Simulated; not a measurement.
# ClHg, r2SCAN with spin-orbit coupling: a self-consistent calculation at fixed positions

Program: an electronic-structure code (development build), plane waves with its own PAW datasets. The cell is a known structure type with other elements put in, then strained and with its atoms displaced. It was generated, and needn't be a real material.

## Input

Lengths are in Å, energies in eV and positions fractional. Keys for the starting density, mixing and convergence are left out.

```yaml
crystal:
  lattice:
    - [-0.032629, 2.974936, 2.989767]
    - [2.993361, -0.032667, 2.989805]
    - [2.977957, 2.95957, -0.017263]
  atoms:
    - { symbol: Cl, position: [0.001813, 0.998863, 0.993581] }
    - { symbol: Hg, position: [0.505313, 0.501782, 0.486759] }
kpoints:
  mp_grid: { grid: [5, 5, 5], shift: [0.5, 0.5, 0.0] }
magnetization:
  noncollinear: true
  spin_orbit: true
scf:
  occupations: { method: fermi_dirac }
hamiltonian:
  pseudopotentials: { kind: paw_fr }
  xc: r2scan
basis:
  ecutwfc: 500
```

## Result

- Free energy: -14886.6551 eV per cell, -7443.3276 eV per atom (its zero depends on the PAW datasets)
- Energy extrapolated to zero smearing: -14886.6381 eV per cell
- Valence electrons: 27
- k-points at the start of the run: 63
- Spin: spinor wavefunctions, with every site's spin moment under 0.01 μB

Electrons near each atom are the smooth valence density's integral over a sphere (radii in Å: Cl 1.28, Hg 1.40). The spheres may overlap, only waves up to 11 Å⁻¹ are summed, and the values aren't ionic charges.

| Atom | Electrons |
|---|---|
| Cl 1 | 6.11 |
| Hg 2 | 18.38 |

Long-wave Fourier components of the smooth valence density, as the integral over the cell of the density times exp(-iG·r), in electrons:

| h k l | d, Å | Re | Im |
|---|---|---|---|
| 0 1 0 | 3.476 | -9.74 | 0.18 |
| 1 0 0 | 3.476 | -9.74 | 0.42 |
| 0 0 1 | 3.453 | -9.68 | -0.98 |
| 1 1 1 | 3.426 | -9.68 | -0.38 |
| 0 1 1 | 3.002 | 16.0 | 1.07 |
| 1 1 0 | 2.998 | 16.0 | -0.57 |
| 1 0 1 | 2.983 | 15.9 | 0.72 |
| 1 -1 0 | 2.133 | 10.3 | -0.22 |
| 1 0 -1 | 2.127 | 10.2 | -1.09 |
| 0 1 -1 | 2.121 | 10.2 | -0.86 |
| 1 2 1 | 2.115 | 10.2 | 0.30 |
| 2 1 1 | 2.109 | 10.1 | 0.08 |
| 1 1 2 | 2.099 | 9.97 | 1.15 |
| 1 -1 -1 | 1.819 | -5.71 | 0.65 |

This state isn't known to be the ground state.
